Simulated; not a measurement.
# W2Cl8S2, PBE: a self-consistent calculation at fixed positions

Program: an electronic-structure code (development build), plane waves with its own PAW datasets. The cell matches entry 1527305 of the Crystallography Open Database, at 1.020 times its volume per atom.

## Input

Lengths are in Å, energies in eV and positions fractional. Keys for the starting density, mixing and convergence are left out.

```yaml
crystal:
  lattice:
    - [8.332248, 0.0, 0.0]
    - [-2.221443, 5.71539, 0.0]
    - [-1.721176, -0.142266, 6.750963]
  atoms:
    - { symbol: W, position: [0.7827, 0.1353, 0.2467] }
    - { symbol: W, position: [0.2173, 0.8647, 0.7533] }
    - { symbol: Cl, position: [0.5299, 0.0807, 0.2646] }
    - { symbol: Cl, position: [0.4701, 0.9193, 0.7354] }
    - { symbol: Cl, position: [0.0823, 0.1162, 0.3475] }
    - { symbol: Cl, position: [0.9177, 0.8838, 0.6525] }
    - { symbol: S, position: [0.7067, 0.3079, 0.9685] }
    - { symbol: S, position: [0.2933, 0.6921, 0.0315] }
    - { symbol: Cl, position: [0.7135, 0.4502, 0.4478] }
    - { symbol: Cl, position: [0.2865, 0.5498, 0.5522] }
    - { symbol: Cl, position: [0.8963, 0.7507, 0.1564] }
    - { symbol: Cl, position: [0.1037, 0.2493, 0.8436] }
kpoints:
  mp_grid: { grid: [3, 3, 3], shift: [0.5, 0.5, 0.0] }
magnetization:
  spin_polarized: false
scf:
  occupations: { method: fermi_dirac, width: 0.0201 }
  lower_state_search: "off"
hamiltonian:
  pseudopotentials: { kind: paw }
  xc: pbe
basis:
  ecutwfc: 420
```

## Result

- Free energy: -31205.5090 eV per cell, -2600.4591 eV per atom (its zero depends on the PAW datasets)
- Energy extrapolated to zero smearing: -31205.5038 eV per cell
- Valence electrons: 96
- k-points at the start of the run: 14
- Spin: not polarised

Electrons near each atom are the smooth valence density's integral over a sphere (radii in Å: W 1.40, Cl 1.28, S 1.32). The spheres may overlap, only waves up to 11 Å⁻¹ are summed, and the values aren't ionic charges.

| Atom | Electrons |
|---|---|
| W 1 | 12.54 |
| W 2 | 12.54 |
| Cl 3 | 6.50 |
| Cl 4 | 6.50 |
| Cl 5 | 6.20 |
| Cl 6 | 6.20 |
| S 7 | 5.26 |
| S 8 | 5.26 |
| Cl 9 | 6.12 |
| Cl 10 | 6.12 |
| Cl 11 | 6.09 |
| Cl 12 | 6.09 |

Long-wave Fourier components of the smooth valence density, as its integral over the cell times exp(-iG·r), in electrons:

| h k l | d, Å | Re | Im |
|---|---|---|---|
| 1 0 0 | 7.543 | 8.06 | 0.00 |
| 0 0 1 | 6.751 | -2.30 | 0.00 |
| 1 0 -1 | 5.758 | -26.7 | 0.00 |
| 0 1 0 | 5.714 | 18.9 | 0.00 |
| 1 -1 0 | 5.621 | -14.6 | 0.00 |
| 1 -1 -1 | 4.697 | -13.1 | 0.00 |
| 1 0 1 | 4.523 | 25.0 | 0.00 |
| 0 1 -1 | 4.408 | 18.0 | 0.00 |
| 0 1 1 | 4.317 | -14.3 | 0.00 |
| 1 -1 1 | 4.021 | -1.59 | 0.00 |
| 1 1 0 | 3.930 | 18.4 | 0.00 |
| 2 -1 0 | 3.840 | 25.0 | 0.00 |
| 2 0 0 | 3.771 | -15.2 | 0.00 |
| 2 -1 -1 | 3.723 | 5.07 | 0.00 |

This state isn't known to be the ground state.
